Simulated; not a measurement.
# Ni5O10H10, r2SCAN: a self-consistent calculation at fixed positions

Program: an electronic-structure code (development build), plane waves with its own PAW datasets. The cell is a slab in vacuum. It was generated, and needn't be a real material.

## Input

Lengths are in Å, energies in eV and positions fractional. Keys for the starting density, mixing and convergence are left out.

```yaml
crystal:
  lattice:
    - [4.689733, 0.0, 0.0]
    - [-0.109465, -3.180513, 0.0]
    - [0.0, 0.0, 29.98694868]
  atoms:
    - { symbol: Ni, position: [0.964207, 0.727707, 0.31792204] }
    - { symbol: Ni, position: [0.9659, 0.23884, 0.41232641] }
    - { symbol: Ni, position: [0.999361, 0.772153, 0.50127533] }
    - { symbol: Ni, position: [0.992652, 0.285773, 0.59015973] }
    - { symbol: Ni, position: [0.97184, 0.769159, 0.68494046] }
    - { symbol: O, position: [0.210235, 0.207212, 0.3478625] }
    - { symbol: O, position: [0.179982, 0.789055, 0.43702504] }
    - { symbol: O, position: [0.184826, 0.2883, 0.53399297] }
    - { symbol: O, position: [0.219493, 0.752592, 0.62457351] }
    - { symbol: O, position: [0.195995, 0.253279, 0.71654335] }
    - { symbol: O, position: [0.778672, 0.259272, 0.28345665] }
    - { symbol: O, position: [0.78208, 0.762056, 0.37942811] }
    - { symbol: O, position: [0.764239, 0.239405, 0.47038573] }
    - { symbol: O, position: [0.739927, 0.726255, 0.56120427] }
    - { symbol: O, position: [0.767282, 0.248899, 0.65590901] }
    - { symbol: H, position: [0.458822, 0.206692, 0.35006045] }
    - { symbol: H, position: [0.432843, 0.744891, 0.43554971] }
    - { symbol: H, position: [0.427735, 0.304769, 0.53311694] }
    - { symbol: H, position: [0.425715, 0.76456, 0.6237025] }
    - { symbol: H, position: [0.441811, 0.247133, 0.71650106] }
    - { symbol: H, position: [0.551458, 0.258227, 0.28405094] }
    - { symbol: H, position: [0.537084, 0.75625, 0.38217161] }
    - { symbol: H, position: [0.527318, 0.257076, 0.47306399] }
    - { symbol: H, position: [0.552113, 0.776888, 0.56465174] }
    - { symbol: H, position: [0.507673, 0.262253, 0.65160773] }
kpoints:
  mp_grid: { grid: [4, 6, 1], shift: [0.5, 0.0, 0.0] }
magnetization:
  spin_polarized: false
scf:
  occupations: { method: fermi_dirac, width: 0.1191 }
  lower_state_search: "off"
hamiltonian:
  pseudopotentials: { kind: paw }
  xc: r2scan
efield:
  axis: 3
  dipole_correction: true
basis:
  ecutwfc: 500
```

## Result

- Free energy: -35058.5852 eV per cell, -1402.3434 eV per atom (its zero depends on the PAW datasets)
- Energy extrapolated to zero smearing: -35058.1155 eV per cell
- Valence electrons: 160
- k-points at the start of the run: 12
- Spin: not polarised

Electrons near each atom are the smooth valence density's integral over a sphere (radii in Å: Ni 1.38, O 0.95, H 0.66). The spheres may overlap, only waves up to 11 Å⁻¹ are summed, and the values aren't ionic charges.

| Atom | Electrons |
|---|---|
| Ni 1 | 17.40 |
| Ni 2 | 17.82 |
| Ni 3 | 17.52 |
| Ni 4 | 17.55 |
| Ni 5 | 17.37 |
| O 6 | 5.64 |
| O 7 | 5.68 |
| O 8 | 5.74 |
| O 9 | 5.82 |
| O 10 | 5.60 |
| O 11 | 5.68 |
| O 12 | 5.70 |
| O 13 | 5.72 |
| O 14 | 5.89 |
| O 15 | 5.63 |
| H 16 | 0.68 |
| H 17 | 0.64 |
| H 18 | 0.71 |
| H 19 | 1.06 |
| H 20 | 0.69 |
| H 21 | 0.83 |
| H 22 | 0.70 |
| H 23 | 0.75 |
| H 24 | 1.23 |
| H 25 | 0.60 |

Long-wave Fourier components of the smooth valence density, as its integral over the cell times exp(-iG·r), in electrons:

| h k l | d, Å | Re | Im |
|---|---|---|---|
| 0 0 1 | 29.987 | -110 | 0.88 |
| 0 0 2 | 14.993 | 15.0 | -0.28 |
| 0 0 3 | 9.996 | 33.1 | -0.93 |
| 0 0 4 | 7.497 | -12.3 | 0.79 |
| 0 0 5 | 5.997 | -19.0 | 0.83 |
| 0 0 6 | 4.998 | 12.1 | -1.94 |
| 1 0 0 | 4.687 | 82.3 | 11.1 |
| 1 0 1 | 4.631 | -47.6 | -6.35 |
| 1 0 -1 | 4.631 | -67.0 | -6.98 |
| 1 0 2 | 4.473 | 3.68 | -0.60 |
| 1 0 -2 | 4.473 | 13.5 | -2.67 |
| 0 0 7 | 4.284 | 15.9 | 1.24 |
| 1 0 3 | 4.244 | 12.4 | 2.53 |
| 1 0 -3 | 4.244 | 21.6 | 7.50 |

This state isn't known to be the ground state.
